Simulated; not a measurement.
# Al2ZnSe4, ωPBEh: a self-consistent calculation at fixed positions

Program: an electronic-structure code (development build), plane waves with its own PAW datasets. The cell is a known structure type with other elements put in, at an estimated volume. It was generated, and needn't be a real material.

## Input

Lengths are in Å, energies in eV and positions fractional. Keys for the starting density, mixing and convergence are left out.

```yaml
crystal:
  lattice:
    - [0.0, 5.553834, 0.0]
    - [5.553834, 0.0, 0.0]
    - [2.776917, 2.776917, -5.19154]
  atoms:
    - { symbol: Al, position: [0.5, 0.5, 0.0] }
    - { symbol: Zn, position: [0.0, 0.0, 0.0] }
    - { symbol: Al, position: [0.75, 0.25, 0.5] }
    - { symbol: Se, position: [0.397, 0.417, 0.726] }
    - { symbol: Se, position: [0.583, 0.123, 0.274] }
    - { symbol: Se, position: [0.877, 0.857, 0.726] }
    - { symbol: Se, position: [0.143, 0.603, 0.274] }
kpoints:
  mp_grid: { grid: [2, 2, 2], shift: [0, 0, 0] }
magnetization:
  spin_polarized: false
scf:
  occupations: { method: fermi_dirac, width: 0.0961 }
hamiltonian:
  pseudopotentials: { kind: paw }
  xc: wpbeh
basis:
  ecutwfc: 420
```

## Result

The hybrid ran on the mesh above. Its free energy and density were then corrected to a 4×4×4 mesh, by adding the change that a PBE run showed between the two meshes.

- Free energy: -26283.0896 eV per cell, -3754.7271 eV per atom (its zero depends on the PAW datasets)
- Valence electrons: 82
- k-points at the start of the run: 4
- Spin: not polarised

Electrons near each atom are the smooth valence density's integral over a sphere (radii in Å: Al 1.40, Zn 1.40, Se 1.40). The spheres may overlap, only waves up to 11 Å⁻¹ are summed, and the values aren't ionic charges.

| Atom | Electrons |
|---|---|
| Al 1 | 2.57 |
| Zn 2 | 11.12 |
| Al 3 | 2.41 |
| Se 4 | 15.23 |
| Se 5 | 15.23 |
| Se 6 | 15.23 |
| Se 7 | 15.23 |

Long-wave Fourier components of the smooth valence density, as its integral over the cell times exp(-iG·r), in electrons:

| h k l | d, Å | Re | Im |
|---|---|---|---|
| 0 0 1 | 5.191 | 2.03 | 0.00 |
| 0 1 0 | 4.897 | 4.21 | 1.10 |
| 0 1 1 | 4.897 | 4.21 | -1.10 |
| 1 0 0 | 4.897 | 4.21 | -1.10 |
| 1 0 1 | 4.897 | 4.21 | 1.10 |
| 1 1 1 | 3.927 | 10.0 | 0.00 |
| 1 -1 0 | 3.927 | 10.0 | 0.00 |
| 1 1 0 | 3.132 | 9.65 | 43.6 |
| 1 1 2 | 3.132 | 9.65 | -43.6 |
| 1 -1 1 | 3.132 | 9.65 | 43.6 |
| 1 -1 -1 | 3.132 | 9.65 | -43.6 |
| 0 1 2 | 2.937 | 12.5 | -1.72 |
| 0 1 -1 | 2.937 | 12.5 | 1.72 |
| 1 0 2 | 2.937 | 12.5 | 1.72 |

This state isn't known to be the ground state.
